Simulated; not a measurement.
# Cs, a composed functional: a self-consistent calculation at fixed positions

Program: an electronic-structure code (development build), plane waves with its own PAW datasets. The cell is a known structure type with other elements put in, at an estimated volume. It was generated, and needn't be a real material.

## Input

Lengths are in Å, energies in eV and positions fractional. Keys for the starting density, mixing and convergence are left out.

```yaml
crystal:
  lattice:
    - [-2.436073, 2.436073, 2.005741]
    - [2.436073, -2.436073, 2.005741]
    - [2.436073, 2.436073, -2.005741]
  atoms:
    - { symbol: Cs, position: [0.0, 0.0, 0.0] }
kpoints:
  mp_grid: { grid: [6, 6, 5], shift: [0.5, 0.5, 0.5] }
magnetization:
  spin_polarized: false
scf:
  occupations: { method: fermi_dirac }
  lower_state_search: "off"
hamiltonian:
  pseudopotentials: { kind: paw }
  xc: { exchange: r2scan, correlation: pbesol }
basis:
  ecutwfc: 500
```

## Result

- Free energy: -5695.1612 eV per cell, -5695.1612 eV per atom (its zero depends on the PAW datasets)
- Energy extrapolated to zero smearing: -5695.1380 eV per cell
- Valence electrons: 9
- k-points at the start of the run: 54
- Spin: not polarised

Electrons near each atom are the smooth valence density's integral over a sphere (radii in Å: Cs 1.40). The spheres may overlap, only waves up to 11 Å⁻¹ are summed, and the values aren't ionic charges.

| Atom | Electrons |
|---|---|
| Cs 1 | 6.72 |

Long-wave Fourier components of the smooth valence density, as its integral over the cell times exp(-iG·r), in electrons:

| h k l | d, Å | Re | Im |
|---|---|---|---|
| 0 0 1 | 3.445 | 3.65 | 0.00 |
| 1 -1 0 | 3.445 | 3.65 | 0.00 |
| 0 1 0 | 3.097 | 3.16 | 0.00 |
| 0 1 -1 | 3.097 | 3.16 | 0.00 |
| 1 0 0 | 3.097 | 3.16 | 0.00 |
| 1 0 -1 | 3.097 | 3.16 | 0.00 |
| 1 -1 1 | 2.436 | 1.75 | 0.00 |
| 1 -1 -1 | 2.436 | 1.75 | 0.00 |
| 1 1 -1 | 2.006 | 0.58 | 0.00 |
| 0 1 1 | 1.915 | 0.38 | 0.00 |
| 0 1 -2 | 1.915 | 0.39 | 0.00 |
| 1 0 1 | 1.915 | 0.38 | 0.00 |
| 1 0 -2 | 1.915 | 0.39 | 0.00 |
| 1 -2 0 | 1.915 | 0.39 | 0.00 |

This state isn't known to be the ground state.
